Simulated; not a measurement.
# Ce2RuO4, a composed functional: a self-consistent calculation at fixed positions

Program: an electronic-structure code (development build), plane waves with its own PAW datasets. The cell is a slab in vacuum. It was generated, and needn't be a real material.

## Input

Lengths are in Å, energies in eV and positions fractional. Keys for the starting density, mixing and convergence are left out.

```yaml
crystal:
  lattice:
    - [4.029245, 0.0, 0.0]
    - [1.862001, -6.72633, 0.0]
    - [0.0, 0.0, 20.11935799]
  atoms:
    - { symbol: Ce, position: [0.104396, 0.778517, 0.47731603] }
    - { symbol: Ce, position: [0.843371, 0.314409, 0.42247869] }
    - { symbol: Ru, position: [0.42972, 0.145683, 0.54767405] }
    - { symbol: O, position: [0.475895, 0.045199, 0.45140237] }
    - { symbol: O, position: [0.920189, 0.143588, 0.54842826] }
    - { symbol: O, position: [0.288405, 0.432025, 0.51530102] }
    - { symbol: O, position: [0.557763, 0.849569, 0.57752131] }
kpoints:
  mp_grid: { grid: [5, 3, 1], shift: [0.5, 0.5, 0.0] }
magnetization:
  spin_polarized: false
scf:
  occupations: { method: fermi_dirac, width: 0.0369 }
  lower_state_search: "off"
hamiltonian:
  pseudopotentials: { kind: paw }
  xc: { exchange: { slater: 0.33, b88: 0.67 }, correlation: lyp }
efield:
  axis: 3
  dipole_correction: true
  amplitude: -0.275
basis:
  ecutwfc: 420
```

## Result

- Free energy: -21090.7951 eV per cell, -3012.9707 eV per atom (its zero depends on the PAW datasets)
- Energy extrapolated to zero smearing: -21090.7280 eV per cell
- Valence electrons: 64
- k-points at the start of the run: 8
- Spin: not polarised

Electrons near each atom are the smooth valence density's integral over a sphere (radii in Å: Ce 1.40, Ru 1.40, O 0.95). The spheres may overlap, only waves up to 11 Å⁻¹ are summed, and the values aren't ionic charges.

| Atom | Electrons |
|---|---|
| Ce 1 | 9.15 |
| Ce 2 | 9.19 |
| Ru 3 | 15.22 |
| O 4 | 5.54 |
| O 5 | 5.59 |
| O 6 | 5.53 |
| O 7 | 5.41 |

Long-wave Fourier components of the smooth valence density, as its integral over the cell times exp(-iG·r), in electrons:

| h k l | d, Å | Re | Im |
|---|---|---|---|
| 0 0 1 | 20.119 | -59.6 | 1.09 |
| 0 0 2 | 10.060 | 47.7 | -2.76 |
| 0 1 0 | 6.726 | 13.7 | -14.1 |
| 0 0 3 | 6.707 | -31.6 | 4.98 |
| 0 1 1 | 6.379 | -13.3 | 17.5 |
| 0 1 -1 | 6.379 | -12.3 | 8.49 |
| 0 1 2 | 5.591 | 10.3 | -17.5 |
| 0 1 -2 | 5.591 | 10.4 | -2.15 |
| 0 0 4 | 5.030 | 15.4 | -7.10 |
| 0 1 3 | 4.749 | -4.33 | 14.3 |
| 0 1 -3 | 4.749 | -8.73 | -3.25 |
| 0 1 4 | 4.028 | -3.69 | -8.95 |
| 0 1 -4 | 4.028 | 7.60 | 6.67 |
| 0 0 5 | 4.024 | -1.85 | 8.39 |

This state isn't known to be the ground state.
